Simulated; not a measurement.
# Cr6Os2, a composed functional: a self-consistent calculation at fixed positions

Program: an electronic-structure code (development build), plane waves with its own PAW datasets. The cell is strained, with displaced atoms. It was generated, and needn't be a real material.

## Input

Lengths are in Å, energies in eV and positions fractional. Keys for the starting density, mixing and convergence are left out.

```yaml
crystal:
  lattice:
    - [4.720687, 0.010537, -0.003235]
    - [0.010537, 4.747074, -0.010034]
    - [-0.003235, -0.010034, 4.736693]
  atoms:
    - { symbol: Cr, position: [0.249895, 0.002523, 0.50247] }
    - { symbol: Cr, position: [0.500351, 0.751829, 0.988958] }
    - { symbol: Cr, position: [0.749077, 0.002594, 0.508118] }
    - { symbol: Cr, position: [0.489369, 0.25322, 0.993588] }
    - { symbol: Cr, position: [0.001183, 0.490572, 0.752048] }
    - { symbol: Cr, position: [0.999071, 0.504953, 0.242504] }
    - { symbol: Os, position: [0.992184, 8.4e-05, 0.005141] }
    - { symbol: Os, position: [0.506424, 0.508112, 0.509012] }
kpoints:
  mp_grid: { grid: [4, 4, 4], shift: [0.5, 0.0, 0.0] }
magnetization:
  spin_polarized: false
scf:
  occupations: { method: fermi_dirac }
  lower_state_search: "off"
hamiltonian:
  pseudopotentials: { kind: paw }
  xc: { exchange: r2scan, correlation: pbesol }
basis:
  ecutwfc: 500
```

## Result

- Free energy: -43136.6389 eV per cell, -5392.0799 eV per atom (its zero depends on the PAW datasets)
- Energy extrapolated to zero smearing: -43136.4736 eV per cell
- Valence electrons: 116
- k-points at the start of the run: 32
- Spin: not polarised

Electrons near each atom are the smooth valence density's integral over a sphere (radii in Å: Cr 1.40, Os 1.40). The spheres may overlap, only waves up to 11 Å⁻¹ are summed, and the values aren't ionic charges.

| Atom | Electrons |
|---|---|
| Cr 1 | 13.71 |
| Cr 2 | 13.76 |
| Cr 3 | 13.75 |
| Cr 4 | 13.73 |
| Cr 5 | 13.76 |
| Cr 6 | 13.72 |
| Os 7 | 15.08 |
| Os 8 | 15.07 |

Long-wave Fourier components of the smooth valence density, as its integral over the cell times exp(-iG·r), in electrons:

| h k l | d, Å | Re | Im |
|---|---|---|---|
| 0 1 0 | 4.747 | -0.07 | -0.07 |
| 0 0 1 | 4.737 | 0.71 | 2.39 |
| 1 0 0 | 4.721 | -0.04 | 0.35 |
| 0 1 -1 | 3.360 | -1.25 | 0.02 |
| 1 1 0 | 3.355 | -0.65 | -0.71 |
| 1 0 -1 | 3.346 | 0.91 | 1.46 |
| 0 1 1 | 3.346 | -0.07 | -0.43 |
| 1 0 1 | 3.341 | 0.50 | -2.55 |
| 1 -1 0 | 3.340 | 0.77 | 0.95 |
| 1 1 -1 | 2.743 | -1.67 | 0.99 |
| 1 1 1 | 2.733 | -0.31 | 1.35 |
| 1 -1 1 | 2.732 | -1.27 | 0.57 |
| 1 -1 -1 | 2.727 | 1.67 | 0.12 |
| 0 2 0 | 2.373 | 29.1 | -0.27 |

This state isn't known to be the ground state.
